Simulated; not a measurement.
# PtDy, PBE: a self-consistent calculation at fixed positions

Program: an electronic-structure code (development build), plane waves with its own PAW datasets. The cell is a known structure type with other elements put in, at an estimated volume. It was generated, and needn't be a real material.

## Input

Lengths are in Å, energies in eV and positions fractional. Keys for the starting density, mixing and convergence are left out.

```yaml
crystal:
  lattice:
    - [3.517665, 0.0, 0.0]
    - [0.0, 3.517665, 0.0]
    - [0.0, 0.0, 3.517665]
  atoms:
    - { symbol: Pt, position: [0.5, 0.5, 0.5] }
    - { symbol: Dy, position: [0.0, 0.0, 0.0] }
kpoints:
  mp_grid: { grid: [5, 5, 5], shift: [0.0, 0.0, 0.0] }
magnetization:
  spin_polarized: false
scf:
  occupations: { method: methfessel_paxton, width: 0.1637 }
  lower_state_search: "off"
hamiltonian:
  pseudopotentials: { kind: paw }
  xc: pbe
basis:
  ecutwfc: 420
```

## Result

- Free energy: -23126.4897 eV per cell, -11563.2449 eV per atom (its zero depends on the PAW datasets)
- Energy extrapolated to zero smearing: -23126.4517 eV per cell
- Valence electrons: 38
- k-points at the start of the run: 10
- Spin: not polarised

Electrons near each atom are the smooth valence density's integral over a sphere (radii in Å: Pt 1.40, Dy 1.40). The spheres may overlap, only waves up to 11 Å⁻¹ are summed, and the values aren't ionic charges.

| Atom | Electrons |
|---|---|
| Pt 1 | 16.92 |
| Dy 2 | 17.94 |

Long-wave Fourier components of the smooth valence density, as the integral over the cell of the density times exp(-iG·r), in electrons:

| h k l | d, Å | Re | Im |
|---|---|---|---|
| 0 0 1 | 3.518 | 1.61 | 0.00 |
| 0 1 0 | 3.518 | 1.61 | 0.00 |
| 1 0 0 | 3.518 | 1.61 | 0.00 |
| 0 1 1 | 2.487 | 19.8 | 0.00 |
| 0 1 -1 | 2.487 | 19.8 | 0.00 |
| 1 0 1 | 2.487 | 19.8 | 0.00 |
| 1 0 -1 | 2.487 | 19.8 | 0.00 |
| 1 1 0 | 2.487 | 19.8 | 0.00 |
| 1 -1 0 | 2.487 | 19.8 | 0.00 |
| 1 1 1 | 2.031 | 2.40 | 0.00 |
| 1 1 -1 | 2.031 | 2.40 | 0.00 |
| 1 -1 1 | 2.031 | 2.40 | 0.00 |
| 1 -1 -1 | 2.031 | 2.40 | 0.00 |
| 0 0 2 | 1.759 | 12.2 | 0.00 |

This state isn't known to be the ground state. Spin polarisation was switched off, and a magnetic state may lie much lower.
